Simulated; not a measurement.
# Pb2Li, PBE: a self-consistent calculation at fixed positions

Program: an electronic-structure code (development build), plane waves with its own PAW datasets. The cell is a crystal's, with a point defect. It was generated, and needn't be a real material.

## Input

Lengths are in Å, energies in eV and positions fractional. Keys for the starting density, mixing and convergence are left out.

```yaml
crystal:
  lattice:
    - [7.047895, -0.029877, 0.013481]
    - [-0.014939, 3.4735, 0.003381]
    - [0.00674, 0.003381, 3.495878]
  atoms:
    - { symbol: Pb, position: [0.953965, 0.025571, 0.019871] }
    - { symbol: Pb, position: [0.47847, 0.071868, 0.010642] }
    - { symbol: Li, position: [0.743252, 0.492261, 0.465917] }
kpoints:
  mp_grid: { grid: [3, 5, 5], shift: [0.0, 0.5, 0.5] }
magnetization:
  spin_polarized: false
scf:
  occupations: { method: methfessel_paxton, width: 0.0461 }
  lower_state_search: "off"
hamiltonian:
  pseudopotentials: { kind: paw }
  xc: pbe
basis:
  ecutwfc: 420
```

## Result

- Free energy: -24017.4663 eV per cell, -8005.8221 eV per atom (its zero depends on the PAW datasets)
- Energy extrapolated to zero smearing: -24017.4662 eV per cell
- Valence electrons: 31
- k-points at the start of the run: 38
- Spin: not polarised

Electrons near each atom are the smooth valence density's integral over a sphere (radii in Å: Pb 1.40, Li 1.40). The spheres may overlap, only waves up to 11 Å⁻¹ are summed, and the values aren't ionic charges.

| Atom | Electrons |
|---|---|
| Pb 1 | 12.00 |
| Pb 2 | 11.96 |
| Li 3 | 2.79 |

Long-wave Fourier components of the smooth valence density, as its integral over the cell times exp(-iG·r), in electrons:

| h k l | d, Å | Re | Im |
|---|---|---|---|
| 1 0 0 | 7.048 | -0.49 | 4.47 |
| 2 0 0 | 3.524 | 13.5 | 6.87 |
| 0 0 1 | 3.496 | 15.2 | -2.08 |
| 0 1 0 | 3.473 | 14.1 | -5.20 |
| 1 0 1 | 3.137 | 0.41 | -1.05 |
| 1 0 -1 | 3.127 | -0.85 | -0.26 |
| 1 -1 0 | 3.126 | 0.49 | -2.80 |
| 1 1 0 | 3.105 | 0.51 | 1.54 |
| 2 0 1 | 2.487 | 12.8 | 4.31 |
| 2 -1 0 | 2.484 | 10.5 | 8.00 |
| 2 0 -1 | 2.477 | 11.7 | 5.58 |
| 0 1 1 | 2.466 | 12.3 | -4.15 |
| 2 1 0 | 2.463 | 12.8 | 1.55 |
| 0 1 -1 | 2.462 | 12.9 | -2.69 |

This state isn't known to be the ground state.
